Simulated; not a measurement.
# Ca4Si4Ir4, a composed functional: a self-consistent calculation at fixed positions

Program: an electronic-structure code (development build), plane waves with its own PAW datasets. The cell is a known structure type with other elements put in, then strained and with its atoms displaced. It was generated, and needn't be a real material.

## Input

Lengths are in Å, energies in eV and positions fractional. Keys for the starting density, mixing and convergence are left out.

```yaml
crystal:
  lattice:
    - [7.301486, -0.023545, -0.011952]
    - [-0.013945, 4.297114, 0.041226]
    - [-0.013295, 0.077427, 8.098301]
  atoms:
    - { symbol: Ca, position: [0.033937, 0.297886, 0.693705] }
    - { symbol: Ca, position: [0.480936, 0.64076, 0.157724] }
    - { symbol: Ca, position: [0.517549, 0.276637, 0.777738] }
    - { symbol: Ca, position: [0.932311, 0.795865, 0.307045] }
    - { symbol: Si, position: [0.320614, 0.323051, 0.367092] }
    - { symbol: Si, position: [0.209342, 0.696689, 0.897055] }
    - { symbol: Si, position: [0.788894, 0.217965, 0.134261] }
    - { symbol: Si, position: [0.749002, 0.78239, 0.634904] }
    - { symbol: Ir, position: [0.153386, 0.203108, 0.067163] }
    - { symbol: Ir, position: [0.428668, 0.649098, 0.571173] }
    - { symbol: Ir, position: [0.692676, 0.205379, 0.478275] }
    - { symbol: Ir, position: [0.872229, 0.687499, 0.951663] }
kpoints:
  mp_grid: { grid: [3, 4, 3], shift: [0.0, 0.0, 0.0] }
magnetization:
  spin_polarized: false
scf:
  occupations: { method: fermi_dirac, width: 0.0999 }
  lower_state_search: "off"
hamiltonian:
  pseudopotentials: { kind: paw }
  xc:
    exchange: { pbe: { weight: 1.0, kappa: 1.14, mu: 0.2433 } }
    correlation: pbe
basis:
  ecutwfc: 420
```

## Result

- Free energy: -57797.6765 eV per cell, -4816.4730 eV per atom (its zero depends on the PAW datasets)
- Energy extrapolated to zero smearing: -57797.5665 eV per cell
- Valence electrons: 124
- k-points at the start of the run: 19
- Spin: not polarised

Electrons near each atom are the smooth valence density's integral over a sphere (radii in Å: Ca 1.40, Si 1.40, Ir 1.40). The spheres may overlap, only waves up to 11 Å⁻¹ are summed, and the values aren't ionic charges.

| Atom | Electrons |
|---|---|
| Ca 1 | 8.54 |
| Ca 2 | 8.60 |
| Ca 3 | 8.83 |
| Ca 4 | 8.65 |
| Si 5 | 3.31 |
| Si 6 | 3.37 |
| Si 7 | 3.30 |
| Si 8 | 3.70 |
| Ir 9 | 15.79 |
| Ir 10 | 16.05 |
| Ir 11 | 16.00 |
| Ir 12 | 15.84 |

Long-wave Fourier components of the smooth valence density, as its integral over the cell times exp(-iG·r), in electrons:

| h k l | d, Å | Re | Im |
|---|---|---|---|
| 0 0 1 | 8.097 | 0.25 | 3.85 |
| 1 0 0 | 7.301 | -0.52 | 8.26 |
| 1 0 -1 | 5.431 | 25.1 | -4.86 |
| 1 0 1 | 5.414 | 23.7 | -15.3 |
| 0 1 0 | 4.296 | -12.0 | -3.92 |
| 0 0 2 | 4.049 | 18.6 | -12.7 |
| 0 1 1 | 3.826 | 3.60 | -2.84 |
| 0 1 -1 | 3.766 | -4.70 | 12.0 |
| 1 -1 0 | 3.713 | 14.2 | 5.43 |
| 1 1 0 | 3.693 | 4.49 | 1.82 |
| 2 0 0 | 3.651 | 11.1 | 5.97 |
| 1 0 -2 | 3.546 | 16.2 | -3.67 |
| 1 0 2 | 3.536 | -16.1 | 15.3 |
| 1 -1 -1 | 3.399 | 19.6 | -6.91 |

This state isn't known to be the ground state.
